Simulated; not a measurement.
# P2Li2O8, r2SCAN: a self-consistent calculation at fixed positions

Program: an electronic-structure code (development build), plane waves with its own PAW datasets. The cell is a known structure type with other elements put in, at an estimated volume. It was generated, and needn't be a real material.

## Input

Lengths are in Å, energies in eV and positions fractional. Keys for the starting density, mixing and convergence are left out.

```yaml
crystal:
  lattice:
    - [2.490201, 3.697221, 0.0]
    - [2.490201, -3.697221, 0.0]
    - [0.0, 0.0, -6.527603]
  atoms:
    - { symbol: P, position: [0.358, 0.642, 0.75] }
    - { symbol: P, position: [0.642, 0.358, 0.25] }
    - { symbol: Li, position: [0.0, 0.0, 0.0] }
    - { symbol: Li, position: [0.0, 0.0, 0.5] }
    - { symbol: O, position: [0.706, 0.766, 0.75] }
    - { symbol: O, position: [0.294, 0.234, 0.25] }
    - { symbol: O, position: [0.766, 0.706, 0.25] }
    - { symbol: O, position: [0.234, 0.294, 0.75] }
    - { symbol: O, position: [0.246, 0.754, 0.93] }
    - { symbol: O, position: [0.754, 0.246, 0.43] }
    - { symbol: O, position: [0.754, 0.246, 0.07] }
    - { symbol: O, position: [0.246, 0.754, 0.57] }
kpoints:
  mp_grid: { grid: [4, 4, 3], shift: [0.5, 0.5, 0.0] }
magnetization:
  spin_polarized: false
scf:
  occupations: { method: fermi_dirac }
  lower_state_search: "off"
hamiltonian:
  pseudopotentials: { kind: paw }
  xc: r2scan
basis:
  ecutwfc: 500
```

## Result

- Free energy: -6472.8488 eV per cell, -539.4041 eV per atom (its zero depends on the PAW datasets)
- Energy extrapolated to zero smearing: -6472.6360 eV per cell
- Valence electrons: 64
- k-points at the start of the run: 12
- Spin: not polarised

Electrons near each atom are the smooth valence density's integral over a sphere (radii in Å: P 1.39, Li 1.40, O 0.95). The spheres may overlap, only waves up to 11 Å⁻¹ are summed, and the values aren't ionic charges.

| Atom | Electrons |
|---|---|
| P 1 | 12.03 |
| P 2 | 12.03 |
| Li 3 | 3.77 |
| Li 4 | 3.77 |
| O 5 | 5.91 |
| O 6 | 5.91 |
| O 7 | 5.91 |
| O 8 | 5.91 |
| O 9 | 5.89 |
| O 10 | 5.89 |
| O 11 | 5.89 |
| O 12 | 5.89 |

Long-wave Fourier components of the smooth valence density, as its integral over the cell times exp(-iG·r), in electrons:

| h k l | d, Å | Re | Im |
|---|---|---|---|
| 0 1 0 | 4.131 | -0.12 | 0.00 |
| 1 0 0 | 4.131 | -0.12 | 0.00 |
| 1 -1 0 | 3.697 | 1.82 | 0.00 |
| 0 1 1 | 3.491 | -11.7 | 0.00 |
| 0 1 -1 | 3.491 | 11.7 | 0.00 |
| 1 0 1 | 3.491 | 11.7 | 0.00 |
| 1 0 -1 | 3.491 | -11.7 | 0.00 |
| 0 0 2 | 3.264 | -6.64 | 0.00 |
| 1 -1 1 | 3.217 | -9.93 | 0.00 |
| 1 -1 -1 | 3.217 | 9.93 | 0.00 |
| 0 1 2 | 2.561 | 6.47 | 0.00 |
| 0 1 -2 | 2.561 | 6.47 | 0.00 |
| 1 0 2 | 2.561 | 6.47 | 0.00 |
| 1 0 -2 | 2.561 | 6.47 | 0.00 |

This state isn't known to be the ground state.
